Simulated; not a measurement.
# Zr, LDA: a self-consistent calculation at fixed positions

Program: an electronic-structure code (development build), plane waves with its own PAW datasets. The system is an isolated atom, molecule or cluster in a periodic box.

## Input

Lengths are in Å, energies in eV and positions fractional. Keys for the starting density, mixing and convergence are left out.

```yaml
crystal:
  lattice:
    - [10.156344, 0.0, 0.0]
    - [0.0, 10.1568, 0.0]
    - [0.0, 0.0, 9.862345]
  atoms:
    - { symbol: Zr, position: [0.5, 0.5, 0.5], spin: 2.0 }
kpoints:
  mp_grid: { grid: [1, 1, 1], shift: [0.0, 0.0, 0.0] }
magnetization:
  spin_polarized: true
scf:
  occupations: { method: fermi_dirac, width: 0.0195 }
hamiltonian:
  pseudopotentials: { kind: paw }
  xc: lda
basis:
  ecutwfc: 420
```

## Result

- Free energy: -4070.0735 eV per cell, -4070.0735 eV per atom (its zero depends on the PAW datasets)
- Energy extrapolated to zero smearing: -4070.0728 eV per cell
- Valence electrons: 12
- k-points at the start of the run: 1
- Spin: collinear
- Total spin moment of the cell: about 2.0 μB

Electrons near each atom are the smooth valence density's integral over a sphere (radii in Å: Zr 1.40). The spheres may overlap, only waves up to 11 Å⁻¹ are summed, and the values aren't ionic charges. The spin moments are the program's own, from other spheres that don't overlap.

| Atom | Electrons | Spin moment, μB |
|---|---|---|
| Zr 1 | 9.70 | 2.01 |

Long-wave Fourier components of the smooth valence density, as its integral over the cell times exp(-iG·r), in electrons:

| h k l | d, Å | Re | Im |
|---|---|---|---|
| 0 1 0 | 10.157 | -11.0 | 0.00 |
| 1 0 0 | 10.156 | -11.0 | 0.00 |
| 0 0 1 | 9.862 | -11.0 | 0.00 |
| 1 1 0 | 7.182 | 10.2 | 0.00 |
| 1 -1 0 | 7.182 | 10.2 | 0.00 |
| 0 1 1 | 7.075 | 10.1 | 0.00 |
| 0 1 -1 | 7.075 | 10.1 | 0.00 |
| 1 0 1 | 7.075 | 10.1 | 0.00 |
| 1 0 -1 | 7.075 | 10.1 | 0.00 |
| 1 1 1 | 5.806 | -9.40 | 0.00 |
| 1 1 -1 | 5.806 | -9.40 | 0.00 |
| 1 -1 1 | 5.806 | -9.40 | 0.00 |
| 1 -1 -1 | 5.806 | -9.40 | 0.00 |
| 0 2 0 | 5.078 | 8.88 | 0.00 |

This state isn't known to be the ground state.
